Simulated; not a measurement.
# Hg6Pd6, r2SCAN: a self-consistent calculation at fixed positions

Program: an electronic-structure code (development build), plane waves with its own PAW datasets. The cell is a slab in vacuum. It was generated, and needn't be a real material.

## Input

Lengths are in Å, energies in eV and positions fractional. Keys for the starting density, mixing and convergence are left out.

```yaml
crystal:
  lattice:
    - [4.31249, 0.0, 0.0]
    - [-0.006522, -4.322605, 0.0]
    - [0.0, 0.0, 26.46766177]
  atoms:
    - { symbol: Hg, position: [0.009604, 0.030258, 0.32260814] }
    - { symbol: Hg, position: [0.995343, 0.019435, 0.47043522] }
    - { symbol: Hg, position: [0.018885, 0.969043, 0.60804076] }
    - { symbol: Pd, position: [0.557741, 0.984243, 0.39461305] }
    - { symbol: Pd, position: [0.534709, 0.003238, 0.53406114] }
    - { symbol: Pd, position: [0.508307, 0.982915, 0.67885339] }
    - { symbol: Pd, position: [0.988882, 0.518746, 0.39515225] }
    - { symbol: Pd, position: [0.01158, 0.470229, 0.53610474] }
    - { symbol: Pd, position: [0.997546, 0.499189, 0.67765197] }
    - { symbol: Hg, position: [0.503621, 0.478831, 0.32114662] }
    - { symbol: Hg, position: [0.492005, 0.491422, 0.46290193] }
    - { symbol: Hg, position: [0.486698, 0.495895, 0.6078165] }
kpoints:
  mp_grid: { grid: [4, 4, 1], shift: [0.0, 0.5, 0.0] }
magnetization:
  spin_polarized: false
scf:
  occupations: { method: gaussian, width: 0.0575 }
  lower_state_search: "off"
hamiltonian:
  pseudopotentials: { kind: paw }
  xc: r2scan
efield:
  axis: 3
  dipole_correction: true
basis:
  ecutwfc: 500
```

## Result

- Free energy: -124880.6044 eV per cell, -10406.7170 eV per atom (its zero depends on the PAW datasets)
- Energy extrapolated to zero smearing: -124880.6005 eV per cell
- Valence electrons: 228
- k-points at the start of the run: 8
- Spin: not polarised

Electrons near each atom are the smooth valence density's integral over a sphere (radii in Å: Hg 1.40, Pd 1.40). The spheres may overlap, only waves up to 11 Å⁻¹ are summed, and the values aren't ionic charges.

| Atom | Electrons |
|---|---|
| Hg 1 | 18.61 |
| Hg 2 | 18.76 |
| Hg 3 | 18.69 |
| Pd 4 | 17.29 |
| Pd 5 | 17.31 |
| Pd 6 | 17.10 |
| Pd 7 | 17.27 |
| Pd 8 | 17.31 |
| Pd 9 | 17.12 |
| Hg 10 | 18.59 |
| Hg 11 | 18.71 |
| Hg 12 | 18.69 |

Long-wave Fourier components of the smooth valence density, as its integral over the cell times exp(-iG·r), in electrons:

| h k l | d, Å | Re | Im |
|---|---|---|---|
| 0 0 1 | 26.468 | -166 | -0.99 |
| 0 0 2 | 13.234 | 38.4 | -0.17 |
| 0 0 3 | 8.823 | 43.2 | 1.94 |
| 0 0 4 | 6.617 | -32.6 | -1.00 |
| 0 0 5 | 5.293 | -17.6 | -3.01 |
| 0 0 6 | 4.411 | 33.3 | 6.50 |
| 0 1 0 | 4.323 | -0.34 | -3.55 |
| 1 0 0 | 4.312 | 1.17 | 5.13 |
| 0 1 1 | 4.266 | -5.49 | 3.20 |
| 0 1 -1 | 4.266 | 5.43 | 2.09 |
| 1 0 1 | 4.256 | 2.48 | -3.79 |
| 1 0 -1 | 4.256 | -5.14 | -4.74 |
| 0 1 2 | 4.109 | 5.19 | -2.23 |
| 0 1 -2 | 4.109 | -3.44 | -1.12 |

This state isn't known to be the ground state.
